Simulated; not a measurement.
# GeSe2, r2SCAN: a self-consistent calculation at fixed positions

Program: an electronic-structure code (development build), plane waves with its own PAW datasets. The cell is a known structure type with other elements put in, then strained and with its atoms displaced. It was generated, and needn't be a real material.

## Input

Lengths are in Å, energies in eV and positions fractional. Keys for the starting density, mixing and convergence are left out.

```yaml
crystal:
  lattice:
    - [3.990983, -0.130865, 0.056729]
    - [-2.108824, 3.614915, 0.007848]
    - [0.088938, 0.065556, 6.533414]
  atoms:
    - { symbol: Ge, position: [0.963639, 0.005489, 0.998199] }
    - { symbol: Se, position: [0.353669, 0.625944, 0.255086] }
    - { symbol: Se, position: [0.620706, 0.350639, 0.776456] }
kpoints:
  mp_grid: { grid: [5, 5, 3], shift: [0.0, 0.0, 0.5] }
magnetization:
  spin_polarized: false
scf:
  occupations: { method: gaussian, width: 0.0378 }
  lower_state_search: "off"
hamiltonian:
  pseudopotentials: { kind: paw }
  xc: r2scan
basis:
  ecutwfc: 500
```

## Result

- Free energy: -15258.6324 eV per cell, -5086.2108 eV per atom (its zero depends on the PAW datasets)
- Energy extrapolated to zero smearing: -15258.6320 eV per cell
- Valence electrons: 46
- k-points at the start of the run: 38
- Spin: not polarised

Electrons near each atom are the smooth valence density's integral over a sphere (radii in Å: Ge 1.40, Se 1.40). The spheres may overlap, only waves up to 11 Å⁻¹ are summed, and the values aren't ionic charges.

| Atom | Electrons |
|---|---|
| Ge 1 | 12.50 |
| Se 2 | 14.77 |
| Se 3 | 14.81 |

Long-wave Fourier components of the smooth valence density, as the integral over the cell of the density times exp(-iG·r), in electrons:

| h k l | d, Å | Re | Im |
|---|---|---|---|
| 0 0 1 | 6.530 | 14.5 | -0.10 |
| 1 -1 0 | 3.573 | 6.90 | 2.66 |
| 0 1 0 | 3.543 | -5.11 | -1.50 |
| 1 0 0 | 3.380 | -5.74 | 1.04 |
| 0 0 2 | 3.265 | -12.1 | 4.65 |
| 1 -1 1 | 3.155 | 31.2 | 0.66 |
| 0 1 1 | 3.143 | 25.7 | -0.62 |
| 1 -1 -1 | 3.115 | -12.6 | 0.12 |
| 0 1 -1 | 3.087 | -7.89 | -3.51 |
| 1 0 1 | 3.045 | -7.91 | 2.61 |
| 1 0 -1 | 2.960 | 24.1 | 4.71 |
| 1 -1 2 | 2.429 | 12.9 | 1.51 |
| 0 1 2 | 2.427 | 22.1 | -1.81 |
| 1 -1 -2 | 2.393 | 7.86 | 1.95 |

This state isn't known to be the ground state.
